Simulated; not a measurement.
# NaScSe2, r2SCAN: a self-consistent calculation at fixed positions

Program: an electronic-structure code (development build), plane waves with its own PAW datasets. The cell is strained, with displaced atoms. It was generated, and needn't be a real material.

## Input

Lengths are in Å, energies in eV and positions fractional. Keys for the starting density, mixing and convergence are left out.

```yaml
crystal:
  lattice:
    - [2.025904, 3.351889, 0.05194]
    - [-1.98718, 3.329531, 0.013577]
    - [0.054662, -2.160514, 6.773302]
  atoms:
    - { symbol: Na, position: [0.993949, 0.994695, 0.999227] }
    - { symbol: Sc, position: [0.5012, 0.501321, 0.507328] }
    - { symbol: Se, position: [0.233283, 0.245376, 0.717492] }
    - { symbol: Se, position: [0.744797, 0.756619, 0.278398] }
kpoints:
  mp_grid: { grid: [5, 5, 3], shift: [0.0, 0.0, 0.0] }
magnetization:
  spin_polarized: false
scf:
  occupations: { method: fermi_dirac }
  lower_state_search: "off"
hamiltonian:
  pseudopotentials: { kind: paw }
  xc: r2scan
basis:
  ecutwfc: 500
```

## Result

- Free energy: -14592.7664 eV per cell, -3648.1916 eV per atom (its zero depends on the PAW datasets)
- Energy extrapolated to zero smearing: -14592.7664 eV per cell
- Valence electrons: 52
- k-points at the start of the run: 38
- Spin: not polarised

Electrons near each atom are the smooth valence density's integral over a sphere (radii in Å: Na 1.40, Sc 1.40, Se 1.40). The spheres may overlap, only waves up to 11 Å⁻¹ are summed, and the values aren't ionic charges.

| Atom | Electrons |
|---|---|
| Na 1 | 8.25 |
| Sc 2 | 9.46 |
| Se 3 | 15.22 |
| Se 4 | 15.17 |

Long-wave Fourier components of the smooth valence density, as its integral over the cell times exp(-iG·r), in electrons:

| h k l | d, Å | Re | Im |
|---|---|---|---|
| 0 0 1 | 6.793 | -6.87 | 0.38 |
| 1 0 0 | 3.423 | 0.94 | 0.37 |
| 0 0 2 | 3.397 | -8.12 | -1.13 |
| 0 1 0 | 3.372 | 0.96 | 0.28 |
| 1 1 -1 | 3.286 | 2.98 | 0.40 |
| 0 1 -1 | 3.251 | -9.29 | 0.89 |
| 1 0 -1 | 3.247 | -9.26 | -0.80 |
| 1 1 0 | 3.192 | -9.36 | -1.04 |
| 1 0 1 | 2.897 | 33.4 | 1.66 |
| 0 1 1 | 2.833 | 32.9 | 0.06 |
| 1 1 -2 | 2.769 | 31.8 | 1.56 |
| 0 1 -2 | 2.630 | 7.56 | -0.53 |
| 1 1 1 | 2.608 | 5.88 | 1.21 |
| 1 0 -2 | 2.602 | 7.51 | 0.02 |

This state isn't known to be the ground state.
